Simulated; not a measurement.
# Sr2Se2Cu2Cl2, a composed functional: a self-consistent calculation at fixed positions

Program: an electronic-structure code (development build), plane waves with its own PAW datasets. The cell is a known structure type with other elements put in, at an estimated volume. It was generated, and needn't be a real material.

## Input

Lengths are in Å, energies in eV and positions fractional. Keys for the starting density, mixing and convergence are left out.

```yaml
crystal:
  lattice:
    - [4.3387197, 0.0, 0.0]
    - [0.0, 4.3387197, 0.0]
    - [0.0, 0.0, 9.49670706]
  atoms:
    - { symbol: Sr, position: [0.25, 0.25, 0.1677] }
    - { symbol: Sr, position: [0.75, 0.75, 0.8323] }
    - { symbol: Se, position: [0.25, 0.25, 0.6648] }
    - { symbol: Se, position: [0.75, 0.75, 0.3352] }
    - { symbol: Cu, position: [0.25, 0.75, 0.0] }
    - { symbol: Cu, position: [0.75, 0.25, 0.0] }
    - { symbol: Cl, position: [0.25, 0.75, 0.5] }
    - { symbol: Cl, position: [0.75, 0.25, 0.5] }
kpoints:
  mp_grid: { grid: [4, 4, 2], shift: [0.5, 0.5, 0.5] }
magnetization:
  spin_polarized: false
scf:
  occupations: { method: fermi_dirac }
  lower_state_search: "off"
hamiltonian:
  pseudopotentials: { kind: paw }
  xc:
    exchange: { pbe: { weight: 1.0, kappa: 0.981, mu: 0.178 } }
    correlation: pbe
basis:
  ecutwfc: 420
```

## Result

- Free energy: -33297.0828 eV per cell, -4162.1353 eV per atom (its zero depends on the PAW datasets)
- Energy extrapolated to zero smearing: -33296.9427 eV per cell
- Valence electrons: 104
- k-points at the start of the run: 3
- Spin: not polarised

Electrons near each atom are the smooth valence density's integral over a sphere (radii in Å: Sr 1.40, Se 1.40, Cu 1.40, Cl 1.28). The spheres may overlap, only waves up to 11 Å⁻¹ are summed, and the values aren't ionic charges.

| Atom | Electrons |
|---|---|
| Sr 1 | 8.16 |
| Sr 2 | 8.16 |
| Se 3 | 14.75 |
| Se 4 | 14.75 |
| Cu 5 | 18.47 |
| Cu 6 | 18.47 |
| Cl 7 | 6.17 |
| Cl 8 | 6.17 |

Long-wave Fourier components of the smooth valence density, as its integral over the cell times exp(-iG·r), in electrons:

| h k l | d, Å | Re | Im |
|---|---|---|---|
| 0 0 1 | 9.497 | 17.2 | 0.00 |
| 0 0 2 | 4.748 | 24.5 | 0.00 |
| 0 1 1 | 3.946 | 11.2 | 0.00 |
| 0 1 -1 | 3.946 | -11.2 | 0.00 |
| 1 0 1 | 3.946 | 11.2 | 0.00 |
| 1 0 -1 | 3.946 | -11.2 | 0.00 |
| 0 1 2 | 3.203 | -28.3 | 0.00 |
| 0 1 -2 | 3.203 | 28.3 | 0.00 |
| 1 0 2 | 3.203 | -28.3 | 0.00 |
| 1 0 -2 | 3.203 | 28.3 | 0.00 |
| 0 0 3 | 3.166 | 34.8 | 0.00 |
| 1 1 0 | 3.068 | 5.17 | 0.00 |
| 1 -1 0 | 3.068 | -5.17 | 0.00 |
| 1 1 1 | 2.919 | 28.4 | 0.00 |

This state isn't known to be the ground state.
